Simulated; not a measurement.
# W2N2, LDA +U: a self-consistent calculation at fixed positions

Program: an electronic-structure code (development build), plane waves with its own PAW datasets. The cell is a known structure type with other elements put in, at an estimated volume. It was generated, and needn't be a real material.

## Input

Lengths are in Å, energies in eV and positions fractional. Keys for the starting density, mixing and convergence are left out.

```yaml
crystal:
  lattice:
    - [1.47765024, 2.55936777, 0.0]
    - [4.43295072, -2.55936777, 0.0]
    - [0.0, 0.0, 2.89207618]
  atoms:
    - { symbol: W, position: [0.0, 0.0, 0.0] }
    - { symbol: W, position: [0.5, 0.5, 0.0] }
    - { symbol: "N", position: [0.0, 0.6667, 0.5] }
    - { symbol: "N", position: [0.5, 0.1667, 0.5] }
kpoints:
  mp_grid: { grid: [6, 4, 6], shift: [0.5, 0.0, 0.5] }
magnetization:
  spin_polarized: false
scf:
  occupations: { method: fermi_dirac }
hamiltonian:
  pseudopotentials: { kind: paw }
  xc: lda
  hubbard:
    projectors: all-electron-ortho-atomic
    sites:
      - { species: W, l: d, u_eff: 0.75 }
      - { species: "N", l: p, u_eff: 0.0 }
    v: [{ species: [W, "N"], l: [d, p], v: 1.57, r_cut: 2.684 }]
basis:
  ecutwfc: 420
```

## Result

- Free energy: -21009.2793 eV per cell, -5252.3198 eV per atom (its zero depends on the PAW datasets)
- Energy extrapolated to zero smearing: -21009.2443 eV per cell
- Valence electrons: 38
- k-points at the start of the run: 27
- Spin: not polarised

Electrons near each atom are the smooth valence density's integral over a sphere (radii in Å: W 1.40, N 1.02). The spheres may overlap, only waves up to 11 Å⁻¹ are summed, and the values aren't ionic charges.

| Atom | Electrons |
|---|---|
| W 1 | 12.73 |
| W 2 | 12.73 |
| N 3 | 4.92 |
| N 4 | 4.92 |

Long-wave Fourier components of the smooth valence density, as its integral over the cell times exp(-iG·r), in electrons:

| h k l | d, Å | Re | Im |
|---|---|---|---|
| 0 0 1 | 2.892 | 7.81 | 0.00 |
| 1 1 0 | 2.559 | 9.00 | 4.87 |
| 1 -1 0 | 2.559 | 9.00 | -4.87 |
| 0 2 0 | 2.559 | 9.00 | -4.87 |
| 1 1 1 | 1.917 | 9.02 | -3.30 |
| 1 1 -1 | 1.917 | 9.02 | -3.30 |
| 1 -1 1 | 1.917 | 9.02 | 3.30 |
| 1 -1 -1 | 1.917 | 9.02 | 3.30 |
| 0 2 1 | 1.917 | 9.02 | 3.30 |
| 0 2 -1 | 1.917 | 9.02 | 3.30 |
| 2 0 0 | 1.478 | 5.38 | 0.00 |
| 1 -3 0 | 1.478 | 5.38 | 0.00 |
| 1 3 0 | 1.478 | 5.38 | 0.00 |
| 0 0 2 | 1.446 | 5.22 | 0.00 |

This state isn't known to be the ground state.
